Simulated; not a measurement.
# Au3Y3In2, HSE06: a self-consistent calculation at fixed positions

Program: an electronic-structure code (development build), plane waves with its own PAW datasets. The cell is a crystal's, with a point defect. It was generated, and needn't be a real material.

## Input

Lengths are in Å, energies in eV and positions fractional. Keys for the starting density, mixing and convergence are left out.

```yaml
crystal:
  lattice:
    - [3.731883, 6.537438, -0.047548]
    - [-3.806485, 6.58051, -0.065718]
    - [0.00923, -0.03322, 3.797939]
  atoms:
    - { symbol: Au, position: [0.339307, 0.324336, 0.017896] }
    - { symbol: Au, position: [0.669253, 0.671484, 0.987705] }
    - { symbol: "Y", position: [0.582523, 0.402704, 0.51085] }
    - { symbol: "Y", position: [0.425375, 0.99894, 0.50563] }
    - { symbol: "Y", position: [0.002744, 0.59842, 0.518684] }
    - { symbol: Au, position: [0.978737, 0.016796, 0.490069] }
    - { symbol: In, position: [0.255036, 0.766197, 0.972642] }
    - { symbol: In, position: [0.737552, 0.011376, 0.971983] }
kpoints:
  mp_grid: { grid: [2, 2, 3], shift: [0, 0, 0] }
magnetization:
  spin_polarized: false
scf:
  occupations: { method: fermi_dirac, width: 0.0281 }
hamiltonian:
  pseudopotentials: { kind: paw }
  xc: hse06
basis:
  ecutwfc: 420
```

## Result

The hybrid ran on the mesh above. Its free energy and density were then corrected to a 3×3×5 mesh, by adding the change that a PBE run showed between the two meshes.

- Free energy: -62217.9767 eV per cell, -7777.2471 eV per atom (its zero depends on the PAW datasets)
- Valence electrons: 116
- k-points at the start of the run: 8
- Spin: not polarised

Electrons near each atom are the smooth valence density's integral over a sphere (radii in Å: Au 1.40, Y 1.40, In 1.40). The spheres may overlap, only waves up to 11 Å⁻¹ are summed, and the values aren't ionic charges.

| Atom | Electrons |
|---|---|
| Au 1 | 18.08 |
| Au 2 | 18.03 |
| Y 3 | 8.85 |
| Y 4 | 8.87 |
| Y 5 | 8.80 |
| Au 6 | 18.03 |
| In 7 | 11.63 |
| In 8 | 11.78 |

Long-wave Fourier components of the smooth valence density, as its integral over the cell times exp(-iG·r), in electrons:

| h k l | d, Å | Re | Im |
|---|---|---|---|
| 0 1 0 | 6.568 | 7.94 | 8.60 |
| 1 1 0 | 6.558 | 3.86 | 12.7 |
| 1 0 0 | 6.504 | -8.58 | 2.95 |
| 1 2 0 | 3.801 | 35.7 | 3.22 |
| 0 0 1 | 3.797 | 12.1 | 3.24 |
| 1 -1 0 | 3.769 | 22.4 | -1.95 |
| 2 1 0 | 3.763 | 23.7 | 3.29 |
| 1 1 -1 | 3.311 | -14.5 | 4.87 |
| 0 1 -1 | 3.306 | -8.06 | 8.21 |
| 1 0 -1 | 3.286 | -19.5 | -0.95 |
| 0 2 0 | 3.284 | 7.40 | -2.49 |
| 2 2 0 | 3.279 | 11.7 | -0.99 |
| 1 0 1 | 3.273 | -23.6 | -2.01 |
| 0 1 1 | 3.269 | -15.4 | 8.74 |

This state isn't known to be the ground state.
